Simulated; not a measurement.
# TbCuH3, PBE: a self-consistent calculation at fixed positions

Program: an electronic-structure code (development build), plane waves with its own PAW datasets. The cell is a known structure type with other elements put in, at an estimated volume. It was generated, and needn't be a real material.

## Input

Lengths are in Å, energies in eV and positions fractional. Keys for the starting density, mixing and convergence are left out.

```yaml
crystal:
  lattice:
    - [0.0, 3.63667335, 0.0]
    - [3.63667335, 0.0, 0.0]
    - [1.81833717, 1.81833717, -4.43503237]
  atoms:
    - { symbol: Tb, position: [0.1336, 0.1336, 0.7328] }
    - { symbol: Cu, position: [0.5204, 0.5204, 0.9592] }
    - { symbol: H, position: [0.8827, 0.3827, 0.2346] }
    - { symbol: H, position: [0.3827, 0.8827, 0.2346] }
    - { symbol: H, position: [0.7515, 0.7515, 0.497] }
kpoints:
  mp_grid: { grid: [5, 5, 4], shift: [0.5, 0.5, 0.5] }
magnetization:
  spin_polarized: true
scf:
  occupations: { method: fermi_dirac }
hamiltonian:
  pseudopotentials: { kind: paw }
  xc: pbe
basis:
  ecutwfc: 420
```

## Result

- Free energy: -16615.3986 eV per cell, -3323.0797 eV per atom (its zero depends on the PAW datasets)
- Energy extrapolated to zero smearing: -16615.2902 eV per cell
- Valence electrons: 41
- k-points at the start of the run: 30
- Spin: collinear
- Total spin moment of the cell: about 5.7 μB

Electrons near each atom are the smooth valence density's integral over a sphere (radii in Å: Tb 1.40, Cu 1.40, H 0.66). The spheres may overlap, only waves up to 11 Å⁻¹ are summed, and the values aren't ionic charges. The spin moments are the program's own, from other spheres that don't overlap.

| Atom | Electrons | Spin moment, μB |
|---|---|---|
| Tb 1 | 16.74 | 5.65 |
| Cu 2 | 18.51 | -0.01 |
| H 3 | 0.55 | -0.02 |
| H 4 | 0.55 | -0.02 |
| H 5 | 0.53 | -0.02 |

Long-wave Fourier components of the smooth valence density, as its integral over the cell times exp(-iG·r), in electrons:

| h k l | d, Å | Re | Im |
|---|---|---|---|
| 0 0 1 | 4.435 | 13.9 | 17.1 |
| 0 1 0 | 3.365 | -6.78 | -6.59 |
| 0 1 1 | 3.365 | -6.79 | 6.58 |
| 1 0 0 | 3.365 | -6.78 | -6.59 |
| 1 0 1 | 3.365 | -6.79 | 6.58 |
| 1 1 1 | 2.571 | 22.9 | 0.00 |
| 1 -1 0 | 2.571 | 22.9 | 0.00 |
| 0 1 -1 | 2.294 | -19.0 | -1.06 |
| 1 0 -1 | 2.294 | -19.0 | -1.06 |
| 0 1 2 | 2.294 | -19.0 | 1.06 |
| 1 0 2 | 2.294 | -19.0 | 1.06 |
| 1 1 0 | 2.225 | 10.3 | -12.9 |
| 1 -1 1 | 2.225 | 10.3 | 12.8 |
| 1 -1 -1 | 2.225 | 10.3 | -12.8 |

This state isn't known to be the ground state. An open f shell has many self-consistent states, and a run often ends in a higher one.
